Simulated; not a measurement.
# B4Tm2N4, a composed functional: a self-consistent calculation at fixed positions

Program: an electronic-structure code (development build), plane waves with its own PAW datasets. The cell is a known structure type with other elements put in, then strained and with its atoms displaced. It was generated, and needn't be a real material.

## Input

Lengths are in Å, energies in eV and positions fractional. Keys for the starting density, mixing and convergence are left out.

```yaml
crystal:
  lattice:
    - [5.548271, -0.05311, -0.014675]
    - [-0.05311, 5.67144, -0.112901]
    - [-0.009572, -0.073642, 3.606479]
  atoms:
    - { symbol: B, position: [0.366649, 0.869939, 0.495519] }
    - { symbol: B, position: [0.153185, 0.370894, 0.500547] }
    - { symbol: B, position: [0.652319, 0.136247, 0.485503] }
    - { symbol: B, position: [0.848403, 0.653495, 0.494343] }
    - { symbol: Tm, position: [0.017936, 0.997372, 0.000662] }
    - { symbol: Tm, position: [0.498289, 0.493975, 0.972767] }
    - { symbol: "N", position: [0.173989, 0.662525, 0.46436] }
    - { symbol: "N", position: [0.348525, 0.160602, 0.496063] }
    - { symbol: "N", position: [0.824117, 0.338657, 0.503811] }
    - { symbol: "N", position: [0.666684, 0.847774, 0.490099] }
kpoints:
  mp_grid: { grid: [3, 3, 5], shift: [0.5, 0.5, 0.5] }
magnetization:
  spin_polarized: false
scf:
  occupations: { method: fermi_dirac }
  lower_state_search: "off"
hamiltonian:
  pseudopotentials: { kind: paw }
  xc: { exchange: slater, correlation: none }
basis:
  ecutwfc: 420
```

## Result

- Free energy: -26992.3451 eV per cell, -2699.2345 eV per atom (its zero depends on the PAW datasets)
- Energy extrapolated to zero smearing: -26992.0802 eV per cell
- Valence electrons: 78
- k-points at the start of the run: 23
- Spin: not polarised

Electrons near each atom are the smooth valence density's integral over a sphere (radii in Å: B 1.15, Tm 1.40, N 1.02). The spheres may overlap, only waves up to 11 Å⁻¹ are summed, and the values aren't ionic charges.

| Atom | Electrons |
|---|---|
| B 1 | 3.39 |
| B 2 | 3.09 |
| B 3 | 3.59 |
| B 4 | 3.17 |
| Tm 5 | 20.99 |
| Tm 6 | 21.01 |
| N 7 | 4.92 |
| N 8 | 4.97 |
| N 9 | 4.94 |
| N 10 | 5.06 |

Long-wave Fourier components of the smooth valence density, as its integral over the cell times exp(-iG·r), in electrons:

| h k l | d, Å | Re | Im |
|---|---|---|---|
| 0 1 0 | 5.667 | 0.42 | -0.39 |
| 1 0 0 | 5.548 | -1.08 | -2.08 |
| 1 -1 0 | 4.003 | 28.7 | -2.77 |
| 1 1 0 | 3.927 | 29.1 | -0.02 |
| 0 0 1 | 3.604 | 13.4 | 1.62 |
| 0 1 -1 | 3.099 | -1.03 | 2.49 |
| 1 0 -1 | 3.030 | 1.39 | 0.54 |
| 1 0 1 | 3.014 | 0.46 | -5.19 |
| 0 1 1 | 2.987 | 0.72 | -2.92 |
| 0 2 0 | 2.834 | 24.4 | 1.94 |
| 2 0 0 | 2.774 | 22.2 | -2.76 |
| 1 -1 1 | 2.711 | 34.6 | 0.76 |
| 1 1 -1 | 2.699 | 33.2 | -3.65 |
| 1 -1 -1 | 2.647 | 33.5 | -5.29 |

This state isn't known to be the ground state.
